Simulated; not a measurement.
# IrRb2F6, PBEsol: a self-consistent calculation at fixed positions

Program: an electronic-structure code (development build), plane waves with its own PAW datasets. The cell matches entry 2216659 of the Crystallography Open Database, at 1.012 times its volume per atom.

## Input

Lengths are in Å, energies in eV and positions fractional. Keys for the starting density, mixing and convergence are left out.

```yaml
crystal:
  lattice:
    - [2.99796, 5.192618, 0.0]
    - [-2.99796, 5.192618, 0.0]
    - [0.0, 0.0, 4.813262]
  atoms:
    - { symbol: Ir, position: [0.0, 0.0, 0.5] }
    - { symbol: Rb, position: [0.6667, 0.6666, 0.20338] }
    - { symbol: Rb, position: [0.3333, 0.3334, 0.79662] }
    - { symbol: F, position: [0.15652, 0.15648, 0.2798] }
    - { symbol: F, position: [0.687, 0.15652, 0.2798] }
    - { symbol: F, position: [0.15648, 0.687, 0.2798] }
    - { symbol: F, position: [0.313, 0.84352, 0.7202] }
    - { symbol: F, position: [0.84352, 0.84348, 0.7202] }
    - { symbol: F, position: [0.84348, 0.313, 0.7202] }
kpoints:
  mp_grid: { grid: [4, 4, 4], shift: [0.0, 0.0, 0.5] }
magnetization:
  spin_polarized: false
scf:
  occupations: { method: fermi_dirac }
  lower_state_search: "off"
hamiltonian:
  pseudopotentials: { kind: paw }
  xc: pbesol
basis:
  ecutwfc: 420
```

## Result

- Free energy: -23038.6856 eV per cell, -2559.8540 eV per atom (its zero depends on the PAW datasets)
- Energy extrapolated to zero smearing: -23038.5570 eV per cell
- Valence electrons: 77
- k-points at the start of the run: 20
- Spin: not polarised

Electrons near each atom are the smooth valence density's integral over a sphere (radii in Å: Ir 1.40, Rb 1.40, F 0.96). The spheres may overlap, only waves up to 11 Å⁻¹ are summed, and the values aren't ionic charges.

| Atom | Electrons |
|---|---|
| Ir 1 | 16.60 |
| Rb 2 | 7.44 |
| Rb 3 | 7.44 |
| F 4 | 6.70 |
| F 5 | 6.70 |
| F 6 | 6.70 |
| F 7 | 6.70 |
| F 8 | 6.70 |
| F 9 | 6.70 |

Long-wave Fourier components of the smooth valence density, as its integral over the cell times exp(-iG·r), in electrons:

| h k l | d, Å | Re | Im |
|---|---|---|---|
| 0 1 0 | 5.193 | 16.5 | 0.00 |
| 1 0 0 | 5.193 | 16.5 | 0.00 |
| 1 1 0 | 5.193 | 16.5 | 0.00 |
| 0 0 1 | 4.813 | -16.7 | 0.00 |
| 0 1 1 | 3.530 | -14.3 | 0.00 |
| 0 1 -1 | 3.530 | -13.8 | 0.00 |
| 1 0 1 | 3.530 | -14.3 | 0.00 |
| 1 0 -1 | 3.530 | -13.8 | 0.00 |
| 1 1 1 | 3.530 | -13.8 | 0.00 |
| 1 1 -1 | 3.530 | -14.3 | 0.00 |
| 1 2 0 | 2.998 | 7.50 | -0.01 |
| 1 -1 0 | 2.998 | 7.50 | -0.01 |
| 2 1 0 | 2.998 | 7.50 | 0.01 |
| 0 2 0 | 2.596 | -9.72 | 0.00 |

This state isn't known to be the ground state.
